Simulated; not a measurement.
# Sb2Au2K4, a composed functional: a self-consistent calculation at fixed positions

Program: an electronic-structure code (development build), plane waves with its own PAW datasets. The cell is a known structure type with other elements put in, then strained and with its atoms displaced. It was generated, and needn't be a real material.

## Input

Lengths are in Å, energies in eV and positions fractional. Keys for the starting density, mixing and convergence are left out.

```yaml
crystal:
  lattice:
    - [5.250637, 4.180504, 0.149457]
    - [5.147243, -4.053634, -0.031269]
    - [-0.074398, -0.139595, -6.376578]
  atoms:
    - { symbol: Sb, position: [0.234747, 0.80976, 0.753898] }
    - { symbol: Sb, position: [0.753699, 0.189797, 0.239956] }
    - { symbol: Au, position: [0.510577, 0.503754, 0.002878] }
    - { symbol: Au, position: [0.514565, 0.473691, 0.450547] }
    - { symbol: K, position: [0.658968, 0.961709, 0.771011] }
    - { symbol: K, position: [0.316097, 0.008421, 0.201746] }
    - { symbol: K, position: [0.978899, 0.661292, 0.308891] }
    - { symbol: K, position: [0.066436, 0.314864, 0.699464] }
kpoints:
  mp_grid: { grid: [2, 2, 2], shift: [0, 0, 0] }
magnetization:
  spin_polarized: false
scf:
  occupations: { method: fermi_dirac }
hamiltonian:
  pseudopotentials: { kind: paw }
  xc:
    exchange: pbe
    correlation: pbe
    exx: { coeff: 0.115, omega: 0.213 }
basis:
  ecutwfc: 420
```

## Result

The hybrid ran on the mesh above. Its free energy and density were then corrected to a 3×3×3 mesh, by adding the change that a PBE run showed between the two meshes.

- Free energy: -45430.1104 eV per cell, -5678.7638 eV per atom (its zero depends on the PAW datasets)
- Valence electrons: 104
- k-points at the start of the run: 8
- Spin: not polarised

Electrons near each atom are the smooth valence density's integral over a sphere (radii in Å: Sb 1.40, Au 1.40, K 1.40). The spheres may overlap, only waves up to 11 Å⁻¹ are summed, and the values aren't ionic charges.

| Atom | Electrons |
|---|---|
| Sb 1 | 13.12 |
| Sb 2 | 13.20 |
| Au 3 | 17.79 |
| Au 4 | 17.79 |
| K 5 | 7.86 |
| K 6 | 7.86 |
| K 7 | 7.84 |
| K 8 | 7.84 |

Long-wave Fourier components of the smooth valence density, as the integral over the cell of the density times exp(-iG·r), in electrons:

| h k l | d, Å | Re | Im |
|---|---|---|---|
| 1 0 0 | 6.527 | -25.2 | 0.05 |
| 0 1 0 | 6.376 | -16.0 | -1.44 |
| 0 0 1 | 6.371 | 0.12 | -4.99 |
| 1 1 0 | 5.197 | 37.7 | -0.18 |
| 1 0 -1 | 4.673 | -22.4 | -4.85 |
| 0 1 1 | 4.553 | -9.07 | 8.03 |
| 0 1 -1 | 4.462 | 17.6 | -3.35 |
| 1 0 1 | 4.453 | 9.49 | 3.97 |
| 1 -1 0 | 4.113 | 1.52 | -4.42 |
| 1 1 -1 | 4.072 | -3.07 | 3.16 |
| 1 1 1 | 3.984 | 8.93 | -10.4 |
| 1 -1 -1 | 3.526 | 13.4 | 3.56 |
| 1 -1 1 | 3.389 | -12.6 | 0.43 |
| 2 0 0 | 3.264 | 9.05 | -8.83 |

This state isn't known to be the ground state.
